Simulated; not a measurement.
# Ge2Zr2S2, r2SCAN: a self-consistent calculation at fixed positions

Program: an electronic-structure code (development build), plane waves with its own PAW datasets. The cell is a known structure type with other elements put in, then strained and with its atoms displaced. It was generated, and needn't be a real material.

## Input

Lengths are in Å, energies in eV and positions fractional. Keys for the starting density, mixing and convergence are left out.

```yaml
crystal:
  lattice:
    - [3.656042, 0.028955, -0.03225]
    - [0.028955, 3.589327, -0.016576]
    - [-0.072016, -0.037015, 8.035694]
  atoms:
    - { symbol: Ge, position: [0.959817, 0.002823, 0.987501] }
    - { symbol: Ge, position: [0.498345, 0.43265, 0.010068] }
    - { symbol: Zr, position: [0.029973, 0.499571, 0.277926] }
    - { symbol: Zr, position: [0.469869, 0.038075, 0.734103] }
    - { symbol: S, position: [0.961863, 0.549539, 0.632513] }
    - { symbol: S, position: [0.421126, 0.021527, 0.39619] }
kpoints:
  mp_grid: { grid: [5, 5, 3], shift: [0.0, 0.0, 0.5] }
magnetization:
  spin_polarized: false
scf:
  occupations: { method: cold, width: 0.1933 }
  lower_state_search: "off"
hamiltonian:
  pseudopotentials: { kind: paw }
  xc: r2scan
basis:
  ecutwfc: 500
```

## Result

- Free energy: -18814.1638 eV per cell, -3135.6940 eV per atom (its zero depends on the PAW datasets)
- Energy extrapolated to zero smearing: -18814.1634 eV per cell
- Valence electrons: 64
- k-points at the start of the run: 38
- Spin: not polarised

Electrons near each atom are the smooth valence density's integral over a sphere (radii in Å: Ge 1.40, Zr 1.40, S 1.32). The spheres may overlap, only waves up to 11 Å⁻¹ are summed, and the values aren't ionic charges.

| Atom | Electrons |
|---|---|
| Ge 1 | 13.40 |
| Ge 2 | 13.41 |
| Zr 3 | 10.04 |
| Zr 4 | 10.10 |
| S 5 | 5.50 |
| S 6 | 5.55 |

Long-wave Fourier components of the smooth valence density, as its integral over the cell times exp(-iG·r), in electrons:

| h k l | d, Å | Re | Im |
|---|---|---|---|
| 0 0 1 | 8.034 | 15.5 | 1.03 |
| 0 0 2 | 4.017 | 7.83 | 1.35 |
| 1 0 0 | 3.655 | -0.04 | -1.02 |
| 0 1 0 | 3.589 | 0.88 | -5.70 |
| 1 0 -1 | 3.349 | 1.02 | 11.0 |
| 1 0 1 | 3.305 | -2.37 | -3.95 |
| 0 1 -1 | 3.288 | 0.63 | -14.6 |
| 0 1 1 | 3.266 | 1.25 | 5.53 |
| 1 0 -2 | 2.728 | -2.19 | 2.56 |
| 0 1 -2 | 2.688 | 1.12 | -6.68 |
| 1 0 2 | 2.680 | 0.56 | 4.96 |
| 0 0 3 | 2.678 | 24.0 | -0.75 |
| 0 1 2 | 2.664 | 1.73 | 1.05 |
| 1 1 0 | 2.581 | 3.26 | 6.39 |

This state isn't known to be the ground state.
